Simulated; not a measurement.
# Bi2IO4Pr, PBE: a self-consistent calculation at fixed positions

Program: an electronic-structure code (development build), plane waves with its own PAW datasets. The cell is a known structure type with other elements put in, at an estimated volume. It was generated, and needn't be a real material.

## Input

Lengths are in Å, energies in eV and positions fractional. Keys for the starting density, mixing and convergence are left out.

```yaml
crystal:
  lattice:
    - [3.91184016, 0.0, 0.0]
    - [0.0, 3.91184016, 0.0]
    - [0.0, 0.0, 9.64397255]
  atoms:
    - { symbol: Bi, position: [0.5, 0.5, 0.7428] }
    - { symbol: Bi, position: [0.5, 0.5, 0.2572] }
    - { symbol: I, position: [0.0, 0.0, 0.5] }
    - { symbol: O, position: [0.5, 0.0, 0.86] }
    - { symbol: O, position: [0.0, 0.5, 0.86] }
    - { symbol: O, position: [0.5, 0.0, 0.14] }
    - { symbol: O, position: [0.0, 0.5, 0.14] }
    - { symbol: Pr, position: [0.0, 0.0, 0.0], spin: 2.0 }
kpoints:
  mp_grid: { grid: [5, 5, 2], shift: [0.0, 0.0, 0.0] }
magnetization:
  spin_polarized: true
scf:
  occupations: { method: fermi_dirac }
hamiltonian:
  pseudopotentials: { kind: paw }
  xc: pbe
basis:
  ecutwfc: 420
```

## Result

- Free energy: -41514.9577 eV per cell, -5189.3697 eV per atom (its zero depends on the PAW datasets)
- Energy extrapolated to zero smearing: -41514.8516 eV per cell
- Valence electrons: 84
- k-points at the start of the run: 26 (the crystal's symmetry wasn't imposed)
- Spin: collinear
- Total spin moment of the cell: about 1.9 μB

Electrons near each atom are the smooth valence density's integral over a sphere (radii in Å: Bi 1.40, I 1.40, O 0.95, Pr 1.40). The spheres may overlap, only waves up to 11 Å⁻¹ are summed, and the values aren't ionic charges. The spin moments are the program's own, from other spheres that don't overlap.

| Atom | Electrons | Spin moment, μB |
|---|---|---|
| Bi 1 | 12.71 | 0.00 |
| Bi 2 | 12.71 | 0.00 |
| I 3 | 15.12 | 0.00 |
| O 4 | 5.70 | -0.01 |
| O 5 | 5.70 | -0.01 |
| O 6 | 5.70 | -0.01 |
| O 7 | 5.70 | -0.01 |
| Pr 8 | 10.59 | 1.76 |

Long-wave Fourier components of the smooth valence density, as its integral over the cell times exp(-iG·r), in electrons:

| h k l | d, Å | Re | Im |
|---|---|---|---|
| 0 0 1 | 9.644 | 9.43 | 0.00 |
| 0 0 2 | 4.822 | -3.64 | 0.00 |
| 0 1 0 | 3.912 | 0.35 | 0.00 |
| 1 0 0 | 3.912 | 0.35 | 0.00 |
| 0 1 1 | 3.625 | -3.61 | 0.00 |
| 0 1 -1 | 3.625 | -3.61 | 0.00 |
| 1 0 1 | 3.625 | -3.61 | 0.00 |
| 1 0 -1 | 3.625 | -3.61 | 0.00 |
| 0 0 3 | 3.215 | -18.8 | 0.00 |
| 0 1 2 | 3.038 | 31.9 | 0.00 |
| 0 1 -2 | 3.038 | 31.9 | 0.00 |
| 1 0 2 | 3.038 | 31.9 | 0.00 |
| 1 0 -2 | 3.038 | 31.9 | 0.00 |
| 1 1 0 | 2.766 | 11.6 | 0.00 |

This state isn't known to be the ground state. An open f shell has many self-consistent states, and a run often ends in a higher one.
